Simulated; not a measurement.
# Tm2Zn2Sn2, PBE: a self-consistent calculation at fixed positions

Program: an electronic-structure code (development build), plane waves with its own PAW datasets. The cell is a known structure type with other elements put in, then strained and with its atoms displaced. It was generated, and needn't be a real material.

## Input

Lengths are in Å, energies in eV and positions fractional. Keys for the starting density, mixing and convergence are left out.

```yaml
crystal:
  lattice:
    - [4.65665, -0.036486, -0.11441]
    - [-2.359923, 3.971344, 0.09718]
    - [-0.18748, 0.075639, 7.467145]
  atoms:
    - { symbol: Tm, position: [0.996705, 0.991364, 0.247271] }
    - { symbol: Tm, position: [0.021771, 0.989995, 0.753437] }
    - { symbol: Zn, position: [0.353255, 0.618049, 0.050505] }
    - { symbol: Zn, position: [0.747145, 0.353674, 0.556024] }
    - { symbol: Sn, position: [0.319651, 0.621018, 0.483472] }
    - { symbol: Sn, position: [0.68916, 0.373947, 0.990656] }
kpoints:
  mp_grid: { grid: [5, 5, 3], shift: [0.5, 0.0, 0.0] }
magnetization:
  spin_polarized: false
scf:
  occupations: { method: fermi_dirac }
hamiltonian:
  pseudopotentials: { kind: paw }
  xc: pbe
basis:
  ecutwfc: 420
```

## Result

- Free energy: -44511.4957 eV per cell, -7418.5826 eV per atom (its zero depends on the PAW datasets)
- Energy extrapolated to zero smearing: -44511.1293 eV per cell
- Valence electrons: 98
- k-points at the start of the run: 38
- Spin: not polarised

Electrons near each atom are the smooth valence density's integral over a sphere (radii in Å: Tm 1.40, Zn 1.40, Sn 1.40). The spheres may overlap, only waves up to 11 Å⁻¹ are summed, and the values aren't ionic charges.

| Atom | Electrons |
|---|---|
| Tm 1 | 20.90 |
| Tm 2 | 20.89 |
| Zn 3 | 11.36 |
| Zn 4 | 11.38 |
| Sn 5 | 12.43 |
| Sn 6 | 12.46 |

Long-wave Fourier components of the smooth valence density, as its integral over the cell times exp(-iG·r), in electrons:

| h k l | d, Å | Re | Im |
|---|---|---|---|
| 0 0 1 | 7.459 | 1.00 | -0.20 |
| 1 -1 0 | 4.036 | 20.2 | -0.26 |
| 1 0 0 | 3.983 | 22.0 | 0.10 |
| 0 1 0 | 3.952 | 8.79 | 0.73 |
| 0 0 2 | 3.730 | -1.46 | -8.40 |
| 1 -1 -1 | 3.631 | -3.32 | -1.09 |
| 1 0 -1 | 3.562 | 0.17 | -0.24 |
| 0 1 1 | 3.521 | 5.01 | 0.27 |
| 1 -1 1 | 3.474 | 14.8 | -5.75 |
| 1 0 1 | 3.467 | -8.08 | 3.07 |
| 0 1 -1 | 3.464 | -5.66 | -0.65 |
| 1 -1 -2 | 2.814 | -41.9 | 2.51 |
| 1 0 -2 | 2.768 | -41.9 | 0.89 |
| 0 1 2 | 2.740 | -50.1 | 2.53 |

This state isn't known to be the ground state.
